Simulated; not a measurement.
# Rb2FeF6, a composed functional: a self-consistent calculation at fixed positions

Program: an electronic-structure code (development build), plane waves with its own PAW datasets. The cell is a known structure type with other elements put in, then strained and with its atoms displaced. It was generated, and needn't be a real material.

## Input

Lengths are in Å, energies in eV and positions fractional. Keys for the starting density, mixing and convergence are left out.

```yaml
crystal:
  lattice:
    - [0.09475, 4.255257, 4.306468]
    - [4.375734, 0.107744, 4.293475]
    - [4.366409, 4.232938, 0.117068]
  atoms:
    - { symbol: Rb, position: [0.262137, 0.234537, 0.249433] }
    - { symbol: Rb, position: [0.762721, 0.733187, 0.744967] }
    - { symbol: Fe, position: [0.000741, 0.970201, 0.013164] }
    - { symbol: F, position: [0.784574, 0.21537, 0.198399] }
    - { symbol: F, position: [0.202116, 0.819427, 0.190358] }
    - { symbol: F, position: [0.200755, 0.794695, 0.777093] }
    - { symbol: F, position: [0.789156, 0.217836, 0.801754] }
    - { symbol: F, position: [0.187485, 0.223275, 0.809901] }
    - { symbol: F, position: [0.842488, 0.767829, 0.193712] }
kpoints:
  mp_grid: { grid: [4, 4, 4], shift: [0.5, 0.5, 0.5] }
magnetization:
  spin_polarized: false
scf:
  occupations: { method: fermi_dirac }
  lower_state_search: "off"
hamiltonian:
  pseudopotentials: { kind: paw }
  xc: { exchange: { rpbe: 0.11, rpw86: 0.89 }, correlation: pbesol }
basis:
  ecutwfc: 420
```

## Result

- Free energy: -16023.8521 eV per cell, -1780.4280 eV per atom (its zero depends on the PAW datasets)
- Energy extrapolated to zero smearing: -16023.6709 eV per cell
- Valence electrons: 76
- k-points at the start of the run: 32
- Spin: not polarised

Electrons near each atom are the smooth valence density's integral over a sphere (radii in Å: Rb 1.40, Fe 1.40, F 0.96). The spheres may overlap, only waves up to 11 Å⁻¹ are summed, and the values aren't ionic charges.

| Atom | Electrons |
|---|---|
| Rb 1 | 7.45 |
| Rb 2 | 7.45 |
| Fe 3 | 19.61 |
| F 4 | 6.69 |
| F 5 | 6.82 |
| F 6 | 6.72 |
| F 7 | 6.72 |
| F 8 | 6.70 |
| F 9 | 6.92 |

Long-wave Fourier components of the smooth valence density, as its integral over the cell times exp(-iG·r), in electrons:

| h k l | d, Å | Re | Im |
|---|---|---|---|
| 1 1 1 | 5.032 | 23.9 | 1.02 |
| 1 0 0 | 4.886 | 26.3 | -0.42 |
| 0 1 0 | 4.862 | 22.2 | 1.75 |
| 0 0 1 | 4.850 | 25.4 | -0.65 |
| 0 1 1 | 4.322 | 14.8 | -1.53 |
| 1 1 0 | 4.239 | 15.9 | 1.79 |
| 1 0 1 | 4.188 | 15.9 | -0.70 |
| 1 2 1 | 3.063 | 10.2 | 2.32 |
| 1 1 2 | 3.038 | 12.2 | -1.58 |
| 2 1 1 | 3.026 | 13.3 | 3.98 |
| 1 0 -1 | 2.991 | 13.5 | 0.97 |
| 1 -1 0 | 2.979 | 10.8 | -6.87 |
| 0 1 -1 | 2.935 | 11.6 | 3.26 |
| 1 2 2 | 2.634 | 6.85 | 0.58 |

This state isn't known to be the ground state.
